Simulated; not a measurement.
# La3In, r2SCAN: a self-consistent calculation at fixed positions

Program: an electronic-structure code (development build), plane waves with its own PAW datasets. The cell is a known structure type with other elements put in, at an estimated volume, with no exact symmetry. It was generated, and needn't be a real material.

## Input

Lengths are in Å, energies in eV and positions fractional. Keys for the starting density, mixing and convergence are left out.

```yaml
crystal:
  lattice:
    - [5.06072095, 0.04948868, 0.00016473]
    - [0.04948868, 5.05279794, -0.02307094]
    - [0.00016473, -0.02307094, 5.00265939]
  atoms:
    - { symbol: La, position: [0.963531, 0.489332, 0.53497] }
    - { symbol: La, position: [0.481238, 0.98159, 0.490577] }
    - { symbol: La, position: [0.483001, 0.462442, 0.971124] }
    - { symbol: In, position: [0.015746, 0.984528, 0.042565] }
kpoints:
  mp_grid: { grid: [4, 4, 4], shift: [0.0, 0.5, 0.0] }
magnetization:
  spin_polarized: false
scf:
  occupations: { method: fermi_dirac, width: 0.0235 }
  lower_state_search: "off"
hamiltonian:
  pseudopotentials: { kind: paw }
  xc: r2scan
basis:
  ecutwfc: 500
```

## Result

- Free energy: -24407.1818 eV per cell, -6101.7954 eV per atom (its zero depends on the PAW datasets)
- Energy extrapolated to zero smearing: -24407.1752 eV per cell
- Valence electrons: 46
- k-points at the start of the run: 32
- Spin: not polarised

Electrons near each atom are the smooth valence density's integral over a sphere (radii in Å: La 1.40, In 1.40). The spheres may overlap, only waves up to 11 Å⁻¹ are summed, and the values aren't ionic charges.

| Atom | Electrons |
|---|---|
| La 1 | 8.30 |
| La 2 | 8.30 |
| La 3 | 8.31 |
| In 4 | 11.52 |

Long-wave Fourier components of the smooth valence density, as its integral over the cell times exp(-iG·r), in electrons:

| h k l | d, Å | Re | Im |
|---|---|---|---|
| 1 0 0 | 5.060 | 3.04 | -1.04 |
| 0 1 0 | 5.052 | 3.31 | -0.35 |
| 0 0 1 | 5.003 | 2.88 | -0.29 |
| 1 1 0 | 3.611 | 3.70 | -0.99 |
| 0 1 -1 | 3.571 | 2.87 | 4.01 |
| 1 0 1 | 3.558 | 3.20 | -3.74 |
| 1 0 -1 | 3.557 | 4.04 | -0.05 |
| 1 -1 0 | 3.541 | 3.52 | -3.17 |
| 0 1 1 | 3.538 | 3.98 | -5.17 |
| 1 1 -1 | 2.937 | 17.8 | 5.06 |
| 1 1 1 | 2.919 | 17.6 | 1.28 |
| 1 -1 1 | 2.899 | 17.6 | -3.05 |
| 1 -1 -1 | 2.881 | 17.7 | 0.54 |
| 2 0 0 | 2.530 | 14.2 | 1.23 |

This state isn't known to be the ground state.
